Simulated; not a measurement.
# Al4Ag4, r2SCAN: a self-consistent calculation at fixed positions

Program: an electronic-structure code (development build), plane waves with its own PAW datasets. The cell is strained, with displaced atoms. It was generated, and needn't be a real material.

## Input

Lengths are in Å, energies in eV and positions fractional. Keys for the starting density, mixing and convergence are left out.

```yaml
crystal:
  lattice:
    - [4.538979, 2.629319, 0.006046]
    - [-1.512116, 2.627799, -0.003498]
    - [1.527365, 0.872573, 9.14396]
  atoms:
    - { symbol: Al, position: [0.121229, 0.486679, 0.118365] }
    - { symbol: Al, position: [0.619135, 0.979914, 0.124941] }
    - { symbol: Al, position: [0.357202, 0.021788, 0.879176] }
    - { symbol: Al, position: [0.864951, 0.483332, 0.883259] }
    - { symbol: Ag, position: [0.114295, 0.014721, 0.632224] }
    - { symbol: Ag, position: [0.634272, 0.482229, 0.630516] }
    - { symbol: Ag, position: [0.375793, 0.516314, 0.374608] }
    - { symbol: Ag, position: [0.876105, 0.029938, 0.362665] }
kpoints:
  mp_grid: { grid: [4, 6, 2], shift: [0.0, 0.5, 0.5] }
magnetization:
  spin_polarized: false
scf:
  occupations: { method: cold, width: 0.0764 }
  lower_state_search: "off"
hamiltonian:
  pseudopotentials: { kind: paw }
  xc: r2scan
basis:
  ecutwfc: 500
```

## Result

- Free energy: -32577.2873 eV per cell, -4072.1609 eV per atom (its zero depends on the PAW datasets)
- Energy extrapolated to zero smearing: -32577.2875 eV per cell
- Valence electrons: 88
- k-points at the start of the run: 24
- Spin: not polarised

Electrons near each atom are the smooth valence density's integral over a sphere (radii in Å: Al 1.40, Ag 1.40). The spheres may overlap, only waves up to 11 Å⁻¹ are summed, and the values aren't ionic charges.

| Atom | Electrons |
|---|---|
| Al 1 | 1.99 |
| Al 2 | 1.97 |
| Al 3 | 1.97 |
| Al 4 | 1.98 |
| Ag 5 | 18.06 |
| Ag 6 | 18.05 |
| Ag 7 | 18.05 |
| Ag 8 | 18.06 |

Long-wave Fourier components of the smooth valence density, as its integral over the cell times exp(-iG·r), in electrons:

| h k l | d, Å | Re | Im |
|---|---|---|---|
| 0 0 1 | 9.142 | -41.7 | -0.05 |
| 1 0 0 | 5.150 | 1.52 | 1.36 |
| 1 0 1 | 4.903 | -0.50 | 0.11 |
| 0 0 2 | 4.571 | -4.63 | -0.09 |
| 1 0 -1 | 4.162 | 0.16 | -1.00 |
| 1 0 2 | 3.795 | -0.29 | -2.76 |
| 1 0 -2 | 3.135 | -2.96 | -0.08 |
| 0 0 3 | 3.047 | 39.0 | 0.14 |
| 0 1 0 | 3.032 | -0.15 | -3.80 |
| 0 1 -1 | 2.880 | -0.24 | 2.64 |
| 0 1 1 | 2.876 | 1.90 | 1.83 |
| 1 0 3 | 2.873 | -0.18 | 3.85 |
| 1 1 0 | 2.616 | 33.9 | -2.43 |
| 2 0 1 | 2.611 | 32.3 | -0.21 |

This state isn't known to be the ground state.
